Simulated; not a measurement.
# Ga12Sc6, r2SCAN: a self-consistent calculation at fixed positions

Program: an electronic-structure code (development build), plane waves with its own PAW datasets. The cell is a slab in vacuum. It was generated, and needn't be a real material.

## Input

Lengths are in Å, energies in eV and positions fractional. Keys for the starting density, mixing and convergence are left out.

```yaml
crystal:
  lattice:
    - [8.010518, 0.0, 0.0]
    - [0.005327, 4.187914, 0.0]
    - [0.0, 0.0, 25.74304886]
  atoms:
    - { symbol: Ga, position: [0.013917, 0.136335, 0.35269204] }
    - { symbol: Ga, position: [0.510402, 0.630783, 0.48321255] }
    - { symbol: Ga, position: [0.006359, 0.140103, 0.61320834] }
    - { symbol: Ga, position: [0.511999, 0.630762, 0.33319271] }
    - { symbol: Ga, position: [0.0211, 0.145638, 0.46019815] }
    - { symbol: Ga, position: [0.502075, 0.626106, 0.58972017] }
    - { symbol: Ga, position: [0.695357, 0.151516, 0.33018622] }
    - { symbol: Ga, position: [0.191962, 0.647923, 0.46242945] }
    - { symbol: Ga, position: [0.693599, 0.14781, 0.59131723] }
    - { symbol: Ga, position: [0.189035, 0.648634, 0.35375251] }
    - { symbol: Ga, position: [0.701061, 0.13696, 0.4816902] }
    - { symbol: Ga, position: [0.184823, 0.644421, 0.60956591] }
    - { symbol: Sc, position: [0.405852, 0.143475, 0.40841447] }
    - { symbol: Sc, position: [0.90635, 0.655754, 0.53815215] }
    - { symbol: Sc, position: [0.403549, 0.162743, 0.66981378] }
    - { symbol: Sc, position: [0.797889, 0.651053, 0.40906484] }
    - { symbol: Sc, position: [0.291558, 0.142583, 0.5368081] }
    - { symbol: Sc, position: [0.798053, 0.645824, 0.66859879] }
kpoints:
  mp_grid: { grid: [3, 4, 1], shift: [0.0, 0.5, 0.0] }
magnetization:
  spin_polarized: false
scf:
  occupations: { method: fermi_dirac }
  lower_state_search: "off"
hamiltonian:
  pseudopotentials: { kind: paw }
  xc: r2scan
efield:
  axis: 3
  dipole_correction: true
  amplitude: 0.095
basis:
  ecutwfc: 500
```

## Result

- Free energy: -58331.5477 eV per cell, -3240.6415 eV per atom (its zero depends on the PAW datasets)
- Energy extrapolated to zero smearing: -58331.3409 eV per cell
- Valence electrons: 222
- k-points at the start of the run: 6
- Spin: not polarised

Electrons near each atom are the smooth valence density's integral over a sphere (radii in Å: Ga 1.40, Sc 1.40). The spheres may overlap, only waves up to 11 Å⁻¹ are summed, and the values aren't ionic charges.

| Atom | Electrons |
|---|---|
| Ga 1 | 12.06 |
| Ga 2 | 12.18 |
| Ga 3 | 12.17 |
| Ga 4 | 12.01 |
| Ga 5 | 12.22 |
| Ga 6 | 12.16 |
| Ga 7 | 11.99 |
| Ga 8 | 12.23 |
| Ga 9 | 12.16 |
| Ga 10 | 12.06 |
| Ga 11 | 12.17 |
| Ga 12 | 12.16 |
| Sc 13 | 9.40 |
| Sc 14 | 9.44 |
| Sc 15 | 9.24 |
| Sc 16 | 9.40 |
| Sc 17 | 9.44 |
| Sc 18 | 9.26 |

Long-wave Fourier components of the smooth valence density, as its integral over the cell times exp(-iG·r), in electrons:

| h k l | d, Å | Re | Im |
|---|---|---|---|
| 0 0 1 | 25.743 | -171 | -9.37 |
| 0 0 2 | 12.871 | 58.6 | 7.14 |
| 0 0 3 | 8.581 | 29.4 | 5.44 |
| 1 0 0 | 8.011 | -3.19 | 3.07 |
| 1 0 1 | 7.649 | 0.24 | 0.24 |
| 1 0 -1 | 7.649 | -0.10 | -0.59 |
| 1 0 2 | 6.801 | 5.70 | -2.72 |
| 1 0 -2 | 6.801 | 2.42 | -5.40 |
| 0 0 4 | 6.436 | -44.1 | -13.8 |
| 1 0 3 | 5.856 | -5.34 | -2.17 |
| 1 0 -3 | 5.856 | 3.29 | 7.03 |
| 0 0 5 | 5.149 | 6.11 | 3.79 |
| 1 0 4 | 5.017 | -3.39 | 11.2 |
| 1 0 -4 | 5.017 | -12.8 | -1.60 |

This state isn't known to be the ground state.
